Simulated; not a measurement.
# Ca4OAuSb, PBEsol: a self-consistent calculation at fixed positions

Program: an electronic-structure code (development build), plane waves with its own PAW datasets. The cell is a crystal's, with a point defect. It was generated, and needn't be a real material.

## Input

Lengths are in Å, energies in eV and positions fractional. Keys for the starting density, mixing and convergence are left out.

```yaml
crystal:
  lattice:
    - [0.044143, 4.523468, -0.003035]
    - [4.645953, 0.044143, 0.001941]
    - [2.341657, 2.289108, -7.939538]
  atoms:
    - { symbol: Ca, position: [0.512352, 0.961502, 0.003277] }
    - { symbol: Ca, position: [0.009616, 0.489035, 0.001307] }
    - { symbol: Ca, position: [0.33198, 0.316657, 0.338537] }
    - { symbol: Ca, position: [0.690199, 0.647715, 0.651245] }
    - { symbol: O, position: [0.584981, 0.482625, 0.991673] }
    - { symbol: Au, position: [0.151933, 0.141777, 0.732879] }
    - { symbol: Sb, position: [0.893915, 0.857124, 0.275034] }
kpoints:
  mp_grid: { grid: [4, 4, 3], shift: [0.0, 0.5, 0.5] }
magnetization:
  spin_polarized: false
scf:
  occupations: { method: fermi_dirac, width: 0.1004 }
  lower_state_search: "off"
hamiltonian:
  pseudopotentials: { kind: paw }
  xc: pbesol
total_charge: -1
basis:
  ecutwfc: 420
```

## Result

- Free energy: -27147.9271 eV per cell, -3878.2753 eV per atom (its zero depends on the PAW datasets)
- Energy extrapolated to zero smearing: -27147.8550 eV per cell
- Valence electrons: 81
- k-points at the start of the run: 24
- Spin: not polarised

Electrons near each atom are the smooth valence density's integral over a sphere (radii in Å: Ca 1.40, O 0.95, Au 1.40, Sb 1.40). The spheres may overlap, only waves up to 11 Å⁻¹ are summed, and the values aren't ionic charges.

| Atom | Electrons |
|---|---|
| Ca 1 | 8.71 |
| Ca 2 | 8.98 |
| Ca 3 | 8.49 |
| Ca 4 | 8.46 |
| O 5 | 5.69 |
| Au 6 | 17.87 |
| Sb 7 | 13.38 |

Long-wave Fourier components of the smooth valence density, as its integral over the cell times exp(-iG·r), in electrons:

| h k l | d, Å | Re | Im |
|---|---|---|---|
| 0 0 1 | 7.939 | 9.74 | 3.79 |
| 0 1 0 | 4.460 | 3.96 | -2.87 |
| 0 1 1 | 4.457 | 6.84 | 1.56 |
| 1 0 1 | 4.351 | 4.89 | 2.89 |
| 1 0 0 | 4.348 | 7.08 | -1.91 |
| 0 0 2 | 3.970 | -10.6 | 0.08 |
| 0 1 -1 | 3.493 | -12.5 | -0.31 |
| 0 1 2 | 3.490 | -11.4 | 4.80 |
| 1 0 2 | 3.441 | -11.0 | 7.69 |
| 1 0 -1 | 3.436 | -10.5 | 1.88 |
| 1 1 1 | 3.272 | 26.1 | -5.40 |
| 1 -1 0 | 3.210 | 25.2 | -5.26 |
| 1 1 2 | 3.026 | -15.2 | 0.40 |
| 1 1 0 | 3.025 | -16.5 | -5.42 |

This state isn't known to be the ground state.
